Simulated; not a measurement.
# Ba2CaOsO6, r2SCAN: a self-consistent calculation at fixed positions

Program: an electronic-structure code (development build), plane waves with its own PAW datasets. The cell matches entry 1529019 of the Crystallography Open Database, at 0.991 times its volume per atom.

## Input

Lengths are in Å, energies in eV and positions fractional. Keys for the starting density, mixing and convergence are left out.

```yaml
crystal:
  lattice:
    - [0.0, 4.166634, 4.166634]
    - [4.166634, 0.0, 4.166634]
    - [4.166634, 4.166634, 0.0]
  atoms:
    - { symbol: Ba, position: [0.25, 0.25, 0.25] }
    - { symbol: Ba, position: [0.75, 0.75, 0.75] }
    - { symbol: Ca, position: [0.5, 0.5, 0.5] }
    - { symbol: Os, position: [0.0, 0.0, 0.0] }
    - { symbol: O, position: [0.767, 0.233, 0.233] }
    - { symbol: O, position: [0.233, 0.767, 0.233] }
    - { symbol: O, position: [0.233, 0.767, 0.767] }
    - { symbol: O, position: [0.767, 0.233, 0.767] }
    - { symbol: O, position: [0.233, 0.233, 0.767] }
    - { symbol: O, position: [0.767, 0.767, 0.233] }
kpoints:
  mp_grid: { grid: [4, 4, 4], shift: [0.0, 0.0, 0.0] }
magnetization:
  spin_polarized: false
scf:
  occupations: { method: methfessel_paxton, width: 0.0787 }
  lower_state_search: "off"
hamiltonian:
  pseudopotentials: { kind: paw }
  xc: r2scan
basis:
  ecutwfc: 500
```

## Result

- Free energy: -28569.0410 eV per cell, -2856.9041 eV per atom (its zero depends on the PAW datasets)
- Energy extrapolated to zero smearing: -28569.0386 eV per cell
- Valence electrons: 82
- k-points at the start of the run: 8
- Spin: not polarised

Electrons near each atom are the smooth valence density's integral over a sphere (radii in Å: Ba 1.40, Ca 1.40, Os 1.40, O 0.95). The spheres may overlap, only waves up to 11 Å⁻¹ are summed, and the values aren't ionic charges.

| Atom | Electrons |
|---|---|
| Ba 1 | 7.36 |
| Ba 2 | 7.36 |
| Ca 3 | 8.91 |
| Os 4 | 15.64 |
| O 5 | 5.72 |
| O 6 | 5.72 |
| O 7 | 5.72 |
| O 8 | 5.72 |
| O 9 | 5.72 |
| O 10 | 5.72 |

Long-wave Fourier components of the smooth valence density, as its integral over the cell times exp(-iG·r), in electrons:

| h k l | d, Å | Re | Im |
|---|---|---|---|
| 0 0 1 | 4.811 | 8.10 | 0.00 |
| 0 1 0 | 4.811 | 8.10 | 0.00 |
| 1 0 0 | 4.811 | 8.10 | 0.00 |
| 1 1 1 | 4.811 | 8.10 | 0.00 |
| 0 1 1 | 4.167 | 18.4 | 0.00 |
| 1 0 1 | 4.167 | 18.4 | 0.00 |
| 1 1 0 | 4.167 | 18.4 | 0.00 |
| 0 1 -1 | 2.946 | 12.3 | 0.00 |
| 1 0 -1 | 2.946 | 12.3 | 0.00 |
| 1 1 2 | 2.946 | 12.3 | 0.00 |
| 1 2 1 | 2.946 | 12.3 | 0.00 |
| 1 -1 0 | 2.946 | 12.3 | 0.00 |
| 2 1 1 | 2.946 | 12.3 | 0.00 |
| 1 1 -1 | 2.513 | 1.60 | 0.00 |

This state isn't known to be the ground state.
